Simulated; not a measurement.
# Mn3CuN, r2SCAN +U: a self-consistent calculation at fixed positions

Program: an electronic-structure code (development build), plane waves with its own PAW datasets. The cell is a known structure type with other elements put in, at an estimated volume. It was generated, and needn't be a real material.

## Input

Lengths are in Å, energies in eV and positions fractional. Keys for the starting density, mixing and convergence are left out.

```yaml
crystal:
  lattice:
    - [3.88504009, 0.0, 0.0]
    - [0.0, 3.88504009, 0.0]
    - [0.0, 0.0, 3.88504009]
  atoms:
    - { symbol: Mn, position: [0.0, 0.5, 0.5] }
    - { symbol: Mn, position: [0.5, 0.0, 0.5] }
    - { symbol: Mn, position: [0.5, 0.5, 0.0] }
    - { symbol: Cu, position: [0.0, 0.0, 0.0] }
    - { symbol: "N", position: [0.5, 0.5, 0.5] }
kpoints:
  mp_grid: { grid: [5, 5, 5], shift: [0.5, 0.5, 0.5] }
magnetization:
  spin_polarized: false
scf:
  occupations: { method: fermi_dirac }
  lower_state_search: "off"
hamiltonian:
  pseudopotentials: { kind: paw }
  xc: r2scan
  hubbard:
    projectors: all-electron-ortho-atomic
    sites:
      - { species: Cu, l: d, u_eff: 1.87 }
      - { species: Mn, l: d, u_eff: 2.53 }
basis:
  ecutwfc: 500
```

## Result

- Free energy: -18717.4680 eV per cell, -3743.4936 eV per atom (its zero depends on the PAW datasets)
- Energy extrapolated to zero smearing: -18717.4136 eV per cell
- Valence electrons: 69
- k-points at the start of the run: 10
- Spin: not polarised

Electrons near each atom are the smooth valence density's integral over a sphere (radii in Å: Mn 1.40, Cu 1.40, N 1.02). The spheres may overlap, only waves up to 11 Å⁻¹ are summed, and the values aren't ionic charges.

| Atom | Electrons |
|---|---|
| Mn 1 | 14.91 |
| Mn 2 | 14.91 |
| Mn 3 | 14.91 |
| Cu 4 | 18.66 |
| N 5 | 5.20 |

Eigenvalues of the Hubbard occupation matrices (for one spin):

- Mn 1 3d: 0.29 0.52 0.52 0.67 0.93
- Mn 2 3d: 0.29 0.52 0.52 0.67 0.93
- Mn 3 3d: 0.29 0.52 0.52 0.67 0.93
- Cu 4 3d: 0.97 0.97 0.97 0.98 0.98

Long-wave Fourier components of the smooth valence density, as its integral over the cell times exp(-iG·r), in electrons:

| h k l | d, Å | Re | Im |
|---|---|---|---|
| 0 0 1 | 3.885 | 0.38 | 0.00 |
| 0 1 0 | 3.885 | 0.38 | 0.00 |
| 1 0 0 | 3.885 | 0.38 | 0.00 |
| 0 1 1 | 2.747 | 7.23 | 0.00 |
| 0 1 -1 | 2.747 | 7.23 | 0.00 |
| 1 0 1 | 2.747 | 7.23 | 0.00 |
| 1 0 -1 | 2.747 | 7.23 | 0.00 |
| 1 1 0 | 2.747 | 7.23 | 0.00 |
| 1 -1 0 | 2.747 | 7.23 | 0.00 |
| 1 1 1 | 2.243 | 34.9 | 0.00 |
| 1 1 -1 | 2.243 | 34.9 | 0.00 |
| 1 -1 1 | 2.243 | 34.9 | 0.00 |
| 1 -1 -1 | 2.243 | 34.9 | 0.00 |
| 0 0 2 | 1.942 | 35.0 | 0.00 |

This state isn't known to be the ground state.
